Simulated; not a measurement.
# BiIYb3, PBE: a self-consistent calculation at fixed positions

Program: an electronic-structure code (development build), plane waves with its own PAW datasets. The cell is a known structure type with other elements put in, then strained and with its atoms displaced. It was generated, and needn't be a real material.

## Input

Lengths are in Å, energies in eV and positions fractional. Keys for the starting density, mixing and convergence are left out.

```yaml
crystal:
  lattice:
    - [5.427006, 0.027071, 0.012273]
    - [0.027071, 5.409776, 0.006921]
    - [0.012273, 0.006921, 5.396261]
  atoms:
    - { symbol: Bi, position: [0.99673, 0.000689, 0.000762] }
    - { symbol: I, position: [0.496181, 0.496266, 0.496343] }
    - { symbol: Yb, position: [0.991784, 0.498965, 0.497525] }
    - { symbol: Yb, position: [0.495812, 0.99594, 0.507565] }
    - { symbol: Yb, position: [0.500255, 0.506511, 0.985433] }
kpoints:
  mp_grid: { grid: [4, 4, 4], shift: [0.5, 0.5, 0.5] }
magnetization:
  spin_polarized: false
scf:
  occupations: { method: fermi_dirac }
  lower_state_search: "off"
hamiltonian:
  pseudopotentials: { kind: paw }
  xc: pbe
basis:
  ecutwfc: 420
```

## Result

- Free energy: -61294.5075 eV per cell, -12258.9015 eV per atom (its zero depends on the PAW datasets)
- Energy extrapolated to zero smearing: -61294.4320 eV per cell
- Valence electrons: 104
- k-points at the start of the run: 32
- Spin: not polarised

Electrons near each atom are the smooth valence density's integral over a sphere (radii in Å: Bi 1.40, I 1.40, Yb 1.40). The spheres may overlap, only waves up to 11 Å⁻¹ are summed, and the values aren't ionic charges.

| Atom | Electrons |
|---|---|
| Bi 1 | 12.77 |
| I 2 | 15.59 |
| Yb 3 | 22.19 |
| Yb 4 | 22.20 |
| Yb 5 | 22.21 |

Long-wave Fourier components of the smooth valence density, as its integral over the cell times exp(-iG·r), in electrons:

| h k l | d, Å | Re | Im |
|---|---|---|---|
| 1 0 0 | 5.427 | -22.9 | 0.48 |
| 0 1 0 | 5.410 | -22.9 | 0.87 |
| 0 0 1 | 5.396 | -22.9 | 2.21 |
| 1 1 0 | 3.850 | 3.44 | -2.12 |
| 1 0 1 | 3.835 | 3.49 | -2.61 |
| 0 1 1 | 3.825 | 3.39 | 0.33 |
| 1 0 -1 | 3.818 | 3.41 | 2.70 |
| 0 1 -1 | 3.816 | 3.57 | 0.95 |
| 1 -1 0 | 3.812 | 3.36 | 0.13 |
| 1 1 1 | 3.142 | 48.4 | 1.52 |
| 1 1 -1 | 3.127 | 48.1 | 0.05 |
| 1 -1 1 | 3.116 | 48.0 | 2.37 |
| 1 -1 -1 | 3.112 | 48.1 | 0.90 |
| 2 0 0 | 2.713 | 62.4 | 3.08 |

This state isn't known to be the ground state.
